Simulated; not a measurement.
# GeCl, a composed functional: a self-consistent calculation at fixed positions

Program: an electronic-structure code (development build), plane waves with its own PAW datasets. The cell is a known structure type with other elements put in, then strained and with its atoms displaced. It was generated, and needn't be a real material.

## Input

Lengths are in Å, energies in eV and positions fractional. Keys for the starting density, mixing and convergence are left out.

```yaml
crystal:
  lattice:
    - [3.713688, -0.001767, 0.002867]
    - [-0.001767, 3.72301, 0.004654]
    - [0.002867, 0.004654, 3.705352]
  atoms:
    - { symbol: Ge, position: [0.961174, 0.986555, 0.04548] }
    - { symbol: Cl, position: [0.461196, 0.491791, 0.453919] }
kpoints:
  mp_grid: { grid: [5, 5, 5], shift: [0.5, 0.0, 0.5] }
magnetization:
  spin_polarized: false
scf:
  occupations: { method: fermi_dirac }
  lower_state_search: "off"
hamiltonian:
  pseudopotentials: { kind: paw }
  xc: { exchange: { b88: 0.54, pbe: 0.46 }, correlation: lyp }
basis:
  ecutwfc: 420
```

## Result

- Free energy: -5383.1876 eV per cell, -2691.5938 eV per atom (its zero depends on the PAW datasets)
- Energy extrapolated to zero smearing: -5383.1561 eV per cell
- Valence electrons: 21
- k-points at the start of the run: 63
- Spin: not polarised

Electrons near each atom are the smooth valence density's integral over a sphere (radii in Å: Ge 1.40, Cl 1.28). The spheres may overlap, only waves up to 11 Å⁻¹ are summed, and the values aren't ionic charges.

| Atom | Electrons |
|---|---|
| Ge 1 | 12.32 |
| Cl 2 | 6.12 |

Long-wave Fourier components of the smooth valence density, as its integral over the cell times exp(-iG·r), in electrons:

| h k l | d, Å | Re | Im |
|---|---|---|---|
| 0 1 0 | 3.723 | 6.08 | 0.66 |
| 1 0 0 | 3.714 | 5.92 | 1.47 |
| 0 0 1 | 3.705 | 5.82 | -4.25 |
| 1 -1 0 | 2.631 | 11.5 | 1.95 |
| 0 1 1 | 2.630 | 11.3 | -0.81 |
| 1 1 0 | 2.628 | 11.1 | 3.68 |
| 1 0 1 | 2.625 | 11.2 | 1.07 |
| 0 1 -1 | 2.623 | 11.0 | 2.52 |
| 1 0 -1 | 2.621 | 10.4 | 4.31 |
| 1 1 1 | 2.147 | 6.30 | -0.61 |
| 1 -1 -1 | 2.146 | 5.28 | 3.49 |
| 1 -1 1 | 2.144 | 6.16 | -1.76 |
| 1 1 -1 | 2.141 | 4.61 | 4.44 |
| 0 2 0 | 1.861 | 7.86 | 1.27 |

This state isn't known to be the ground state.
